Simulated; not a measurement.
# K4Ag2Sb2, PBE: a self-consistent calculation at fixed positions

Program: an electronic-structure code (development build), plane waves with its own PAW datasets. The cell is strained, with displaced atoms. It was generated, and needn't be a real material.

## Input

Lengths are in Å, energies in eV and positions fractional. Keys for the starting density, mixing and convergence are left out.

```yaml
crystal:
  lattice:
    - [5.198023, 4.128005, -0.002316]
    - [5.195758, -4.125151, 0.005262]
    - [-0.001772, 0.005741, -6.257691]
  atoms:
    - { symbol: K, position: [0.685283, 0.00805, 0.745678] }
    - { symbol: K, position: [0.318577, 0.00703, 0.267953] }
    - { symbol: K, position: [0.002796, 0.664898, 0.266331] }
    - { symbol: K, position: [0.992009, 0.319707, 0.730002] }
    - { symbol: Ag, position: [0.515626, 0.524742, 0.00064] }
    - { symbol: Ag, position: [0.478053, 0.508071, 0.51115] }
    - { symbol: Sb, position: [0.238617, 0.775921, 0.720321] }
    - { symbol: Sb, position: [0.756108, 0.237199, 0.233152] }
kpoints:
  mp_grid: { grid: [3, 3, 3], shift: [0.0, 0.5, 0.0] }
magnetization:
  spin_polarized: false
scf:
  occupations: { method: fermi_dirac, width: 0.0122 }
  lower_state_search: "off"
hamiltonian:
  pseudopotentials: { kind: paw }
  xc: pbe
basis:
  ecutwfc: 420
```

## Result

- Free energy: -34304.0087 eV per cell, -4288.0011 eV per atom (its zero depends on the PAW datasets)
- Energy extrapolated to zero smearing: -34304.0087 eV per cell
- Valence electrons: 104
- k-points at the start of the run: 14
- Spin: not polarised

Electrons near each atom are the smooth valence density's integral over a sphere (radii in Å: K 1.40, Ag 1.40, Sb 1.40). The spheres may overlap, only waves up to 11 Å⁻¹ are summed, and the values aren't ionic charges.

| Atom | Electrons |
|---|---|
| K 1 | 7.85 |
| K 2 | 7.85 |
| K 3 | 7.85 |
| K 4 | 7.85 |
| Ag 5 | 18.05 |
| Ag 6 | 18.12 |
| Sb 7 | 13.25 |
| Sb 8 | 13.17 |

Long-wave Fourier components of the smooth valence density, as the integral over the cell of the density times exp(-iG·r), in electrons:

| h k l | d, Å | Re | Im |
|---|---|---|---|
| 1 0 0 | 6.465 | -23.8 | -0.33 |
| 0 1 0 | 6.462 | -23.0 | 2.34 |
| 0 0 1 | 6.258 | -3.77 | 0.99 |
| 1 1 0 | 5.197 | 45.3 | -3.37 |
| 0 1 -1 | 4.499 | 11.0 | -2.02 |
| 1 0 1 | 4.499 | 9.43 | 7.05 |
| 1 0 -1 | 4.494 | -12.1 | 8.13 |
| 0 1 1 | 4.491 | -11.7 | -1.01 |
| 1 -1 0 | 4.127 | -3.60 | 2.44 |
| 1 1 -1 | 3.999 | -1.36 | -6.36 |
| 1 1 1 | 3.997 | 0.80 | -1.95 |
| 1 -1 1 | 3.448 | -14.7 | 0.22 |
| 1 -1 -1 | 3.442 | 18.6 | -2.11 |
| 2 0 0 | 3.232 | 10.7 | 0.94 |

This state isn't known to be the ground state.
